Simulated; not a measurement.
# Ca2Ni2Ge4, a composed functional: a self-consistent calculation at fixed positions

Program: an electronic-structure code (development build), plane waves with its own PAW datasets. The cell is a known structure type with other elements put in, at an estimated volume. It was generated, and needn't be a real material.

## Input

Lengths are in Å, energies in eV and positions fractional. Keys for the starting density, mixing and convergence are left out.

```yaml
crystal:
  lattice:
    - [4.06139, 0.0, 0.0]
    - [2.030695, -4.923626, 0.0]
    - [0.0, 0.0, -7.098643]
  atoms:
    - { symbol: Ca, position: [0.0571, 0.8858, 0.75] }
    - { symbol: Ca, position: [0.9429, 0.1142, 0.25] }
    - { symbol: Ni, position: [0.77957, 0.44086, 0.75] }
    - { symbol: Ni, position: [0.22043, 0.55914, 0.25] }
    - { symbol: Ge, position: [0.3454, 0.3092, 0.94632] }
    - { symbol: Ge, position: [0.6546, 0.6908, 0.44632] }
    - { symbol: Ge, position: [0.6546, 0.6908, 0.05368] }
    - { symbol: Ge, position: [0.3454, 0.3092, 0.55368] }
kpoints:
  mp_grid: { grid: [5, 4, 3], shift: [0.5, 0.5, 0.5] }
magnetization:
  spin_polarized: false
scf:
  occupations: { method: fermi_dirac }
  lower_state_search: "off"
hamiltonian:
  pseudopotentials: { kind: paw }
  xc: { exchange: r2scan, correlation: pbesol }
basis:
  ecutwfc: 500
```

## Result

- Free energy: -32585.8952 eV per cell, -4073.2369 eV per atom (its zero depends on the PAW datasets)
- Energy extrapolated to zero smearing: -32585.8523 eV per cell
- Valence electrons: 112
- k-points at the start of the run: 20
- Spin: not polarised

Electrons near each atom are the smooth valence density's integral over a sphere (radii in Å: Ca 1.40, Ni 1.38, Ge 1.40). The spheres may overlap, only waves up to 11 Å⁻¹ are summed, and the values aren't ionic charges.

| Atom | Electrons |
|---|---|
| Ca 1 | 8.60 |
| Ca 2 | 8.60 |
| Ni 3 | 17.92 |
| Ni 4 | 17.92 |
| Ge 5 | 13.04 |
| Ge 6 | 13.04 |
| Ge 7 | 13.04 |
| Ge 8 | 13.04 |

Long-wave Fourier components of the smooth valence density, as its integral over the cell times exp(-iG·r), in electrons:

| h k l | d, Å | Re | Im |
|---|---|---|---|
| 0 1 0 | 4.924 | -35.8 | 0.00 |
| 0 1 1 | 4.046 | 15.8 | 0.00 |
| 0 1 -1 | 4.046 | -15.8 | 0.00 |
| 1 0 0 | 3.755 | -6.64 | 0.00 |
| 1 1 0 | 3.755 | -6.63 | 0.00 |
| 0 0 2 | 3.549 | -9.14 | 0.00 |
| 1 0 1 | 3.319 | -12.8 | 0.00 |
| 1 0 -1 | 3.319 | 12.8 | 0.00 |
| 1 1 1 | 3.319 | 12.8 | 0.00 |
| 1 1 -1 | 3.319 | -12.8 | 0.00 |
| 0 1 2 | 2.879 | 6.18 | 0.00 |
| 0 1 -2 | 2.879 | 6.18 | 0.00 |
| 1 0 2 | 2.579 | -29.4 | 0.00 |
| 1 0 -2 | 2.579 | -29.4 | 0.00 |

This state isn't known to be the ground state.
